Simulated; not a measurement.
# S4Ba2Cu2, revPBE: a self-consistent calculation at fixed positions

Program: an electronic-structure code (development build), plane waves with its own PAW datasets. The cell is a known structure type with other elements put in, at an estimated volume. It was generated, and needn't be a real material.

## Input

Lengths are in Å, energies in eV and positions fractional. Keys for the starting density, mixing and convergence are left out.

```yaml
crystal:
  lattice:
    - [4.49148083, 0.0, 0.0]
    - [0.0, 4.49148083, 0.0]
    - [0.0, 0.0, 9.01642007]
  atoms:
    - { symbol: S, position: [0.75, 0.25, 0.5] }
    - { symbol: S, position: [0.25, 0.75, 0.5] }
    - { symbol: S, position: [0.25, 0.25, 0.1528] }
    - { symbol: S, position: [0.75, 0.75, 0.8472] }
    - { symbol: Ba, position: [0.25, 0.25, 0.8048] }
    - { symbol: Ba, position: [0.75, 0.75, 0.1952] }
    - { symbol: Cu, position: [0.25, 0.25, 0.4135] }
    - { symbol: Cu, position: [0.75, 0.75, 0.5865] }
kpoints:
  mp_grid: { grid: [4, 4, 2], shift: [0.5, 0.5, 0.5] }
magnetization:
  spin_polarized: false
scf:
  occupations: { method: gaussian, width: 0.075 }
  lower_state_search: "off"
hamiltonian:
  pseudopotentials: { kind: paw }
  xc: revpbe
basis:
  ecutwfc: 420
```

## Result

- Free energy: -28797.8201 eV per cell, -3599.7275 eV per atom (its zero depends on the PAW datasets)
- Energy extrapolated to zero smearing: -28797.8060 eV per cell
- Valence electrons: 82
- k-points at the start of the run: 3
- Spin: not polarised

Electrons near each atom are the smooth valence density's integral over a sphere (radii in Å: S 1.32, Ba 1.40, Cu 1.40). The spheres may overlap, only waves up to 11 Å⁻¹ are summed, and the values aren't ionic charges.

| Atom | Electrons |
|---|---|
| S 1 | 5.36 |
| S 2 | 5.36 |
| S 3 | 5.36 |
| S 4 | 5.36 |
| Ba 5 | 7.36 |
| Ba 6 | 7.36 |
| Cu 7 | 18.71 |
| Cu 8 | 18.71 |

Long-wave Fourier components of the smooth valence density, as its integral over the cell times exp(-iG·r), in electrons:

| h k l | d, Å | Re | Im |
|---|---|---|---|
| 0 0 1 | 9.016 | -30.1 | 0.00 |
| 0 0 2 | 4.508 | 11.8 | 0.00 |
| 0 1 1 | 4.020 | -13.4 | 0.00 |
| 0 1 -1 | 4.020 | 13.4 | 0.00 |
| 1 0 1 | 4.020 | -13.4 | 0.00 |
| 1 0 -1 | 4.020 | 13.4 | 0.00 |
| 0 1 2 | 3.182 | 25.6 | 0.00 |
| 0 1 -2 | 3.182 | -25.6 | 0.00 |
| 1 0 2 | 3.182 | 25.6 | 0.00 |
| 1 0 -2 | 3.182 | -25.6 | 0.00 |
| 1 1 0 | 3.176 | -37.4 | 0.00 |
| 1 -1 0 | 3.176 | 37.4 | 0.00 |
| 0 0 3 | 3.006 | -14.6 | 0.00 |
| 1 1 1 | 2.996 | 14.2 | 0.00 |

This state isn't known to be the ground state.
